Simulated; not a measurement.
# Cs2Cr2Cl6, PBE: a self-consistent calculation at fixed positions

Program: an electronic-structure code (development build), plane waves with its own PAW datasets. The cell is strained, with displaced atoms. It was generated, and needn't be a real material.

## Input

Lengths are in Å, energies in eV and positions fractional. Keys for the starting density, mixing and convergence are left out.

```yaml
crystal:
  lattice:
    - [3.321782, 6.087287, 0.084348]
    - [-3.847147, 6.390606, 0.147996]
    - [-0.054596, 0.115065, 6.419148]
  atoms:
    - { symbol: Cs, position: [0.332148, 0.340237, 0.761904] }
    - { symbol: Cs, position: [0.661691, 0.677426, 0.26403] }
    - { symbol: Cr, position: [0.007108, 0.991253, 0.989322] }
    - { symbol: Cr, position: [0.026113, 0.986049, 0.506288] }
    - { symbol: Cl, position: [0.158381, 0.684934, 0.278806] }
    - { symbol: Cl, position: [0.307955, 0.843603, 0.783889] }
    - { symbol: Cl, position: [0.155401, 0.16427, 0.283015] }
    - { symbol: Cl, position: [0.851977, 0.301242, 0.777512] }
    - { symbol: Cl, position: [0.67821, 0.170638, 0.278891] }
    - { symbol: Cl, position: [0.842416, 0.838443, 0.774447] }
kpoints:
  mp_grid: { grid: [3, 3, 3], shift: [0.0, 0.0, 0.0] }
magnetization:
  spin_polarized: true
scf:
  occupations: { method: fermi_dirac }
hamiltonian:
  pseudopotentials: { kind: paw }
  xc: pbe
basis:
  ecutwfc: 420
```

## Result

- Free energy: -24587.5767 eV per cell, -2458.7577 eV per atom (its zero depends on the PAW datasets)
- Energy extrapolated to zero smearing: -24587.4696 eV per cell
- Valence electrons: 88
- k-points at the start of the run: 14
- Spin: collinear
- Total spin moment of the cell: about 0.0 μB

Electrons near each atom are the smooth valence density's integral over a sphere (radii in Å: Cs 1.40, Cr 1.40, Cl 1.28). The spheres may overlap, only waves up to 11 Å⁻¹ are summed, and the values aren't ionic charges. The spin moments are the program's own, from other spheres that don't overlap.

| Atom | Electrons | Spin moment, μB |
|---|---|---|
| Cs 1 | 6.68 | 0.00 |
| Cs 2 | 6.68 | 0.00 |
| Cr 3 | 13.13 | 3.15 |
| Cr 4 | 13.02 | -3.31 |
| Cl 5 | 6.23 | -0.02 |
| Cl 6 | 6.32 | 0.01 |
| Cl 7 | 6.24 | 0.00 |
| Cl 8 | 6.25 | 0.00 |
| Cl 9 | 6.21 | -0.01 |
| Cl 10 | 6.24 | 0.03 |

Long-wave Fourier components of the smooth valence density, as its integral over the cell times exp(-iG·r), in electrons:

| h k l | d, Å | Re | Im |
|---|---|---|---|
| 0 1 0 | 6.436 | 26.6 | 1.55 |
| 0 0 1 | 6.415 | -0.31 | 1.31 |
| 1 1 0 | 6.219 | 26.8 | -0.46 |
| 1 0 0 | 5.985 | 26.5 | -3.03 |
| 0 1 1 | 4.618 | 1.36 | 2.12 |
| 1 1 1 | 4.547 | -1.33 | 1.82 |
| 0 1 -1 | 4.473 | -1.04 | -1.04 |
| 1 1 -1 | 4.388 | 1.78 | -1.34 |
| 1 0 1 | 4.386 | 1.49 | 3.88 |
| 1 0 -1 | 4.367 | -1.37 | -0.27 |
| 1 2 0 | 3.725 | 20.6 | -0.80 |
| 1 -1 0 | 3.575 | 19.9 | -3.01 |
| 2 1 0 | 3.463 | 19.5 | -3.52 |
| 1 2 1 | 3.278 | 0.50 | 1.63 |

This state isn't known to be the ground state.
